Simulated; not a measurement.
# La2Co2Ga3Se2, PBE: a self-consistent calculation at fixed positions

Program: an electronic-structure code (development build), plane waves with its own PAW datasets. The cell is a known structure type with other elements put in, at an estimated volume. It was generated, and needn't be a real material.

## Input

Lengths are in Å, energies in eV and positions fractional. Keys for the starting density, mixing and convergence are left out.

```yaml
crystal:
  lattice:
    - [0.0, 4.368212, 0.0]
    - [4.368212, 0.0, 0.0]
    - [2.184106, 2.184106, -9.887628]
  atoms:
    - { symbol: La, position: [0.68344, 0.68344, 0.63312] }
    - { symbol: La, position: [0.31656, 0.31656, 0.36688] }
    - { symbol: Co, position: [0.0, 0.5, 0.0] }
    - { symbol: Co, position: [0.5, 0.0, 0.0] }
    - { symbol: Ga, position: [0.25, 0.75, 0.5] }
    - { symbol: Ga, position: [0.75, 0.25, 0.5] }
    - { symbol: Ga, position: [0.5, 0.5, 0.0] }
    - { symbol: Se, position: [0.09516, 0.09516, 0.80968] }
    - { symbol: Se, position: [0.90484, 0.90484, 0.19032] }
kpoints:
  mp_grid: { grid: [4, 4, 2], shift: [0.0, 0.0, 0.0] }
magnetization:
  spin_polarized: false
scf:
  occupations: { method: methfessel_paxton, width: 0.0602 }
  lower_state_search: "off"
hamiltonian:
  pseudopotentials: { kind: paw }
  xc: pbe
basis:
  ecutwfc: 420
```

## Result

- Free energy: -45034.9970 eV per cell, -5003.8886 eV per atom (its zero depends on the PAW datasets)
- Energy extrapolated to zero smearing: -45034.9969 eV per cell
- Valence electrons: 127
- k-points at the start of the run: 14
- Spin: not polarised

Electrons near each atom are the smooth valence density's integral over a sphere (radii in Å: La 1.40, Co 1.39, Ga 1.40, Se 1.40). The spheres may overlap, only waves up to 11 Å⁻¹ are summed, and the values aren't ionic charges.

| Atom | Electrons |
|---|---|
| La 1 | 8.65 |
| La 2 | 8.65 |
| Co 3 | 16.55 |
| Co 4 | 16.55 |
| Ga 5 | 12.67 |
| Ga 6 | 12.67 |
| Ga 7 | 12.74 |
| Se 8 | 14.72 |
| Se 9 | 14.72 |

Long-wave Fourier components of the smooth valence density, as its integral over the cell times exp(-iG·r), in electrons:

| h k l | d, Å | Re | Im |
|---|---|---|---|
| 0 0 1 | 9.888 | 18.4 | 0.00 |
| 0 0 2 | 4.944 | 42.4 | 0.00 |
| 0 1 0 | 4.265 | 5.67 | 0.00 |
| 0 1 1 | 4.265 | 5.68 | 0.00 |
| 1 0 0 | 4.265 | 5.67 | 0.00 |
| 1 0 1 | 4.265 | 5.68 | 0.00 |
| 0 1 2 | 3.641 | -5.28 | 0.00 |
| 0 1 -1 | 3.641 | -5.27 | 0.00 |
| 1 0 2 | 3.641 | -5.28 | 0.00 |
| 1 0 -1 | 3.641 | -5.27 | 0.00 |
| 0 0 3 | 3.296 | 3.51 | 0.00 |
| 1 1 1 | 3.089 | -4.40 | 0.00 |
| 1 -1 0 | 3.089 | -4.40 | 0.00 |
| 1 1 0 | 2.948 | 4.57 | 0.00 |

This state isn't known to be the ground state.
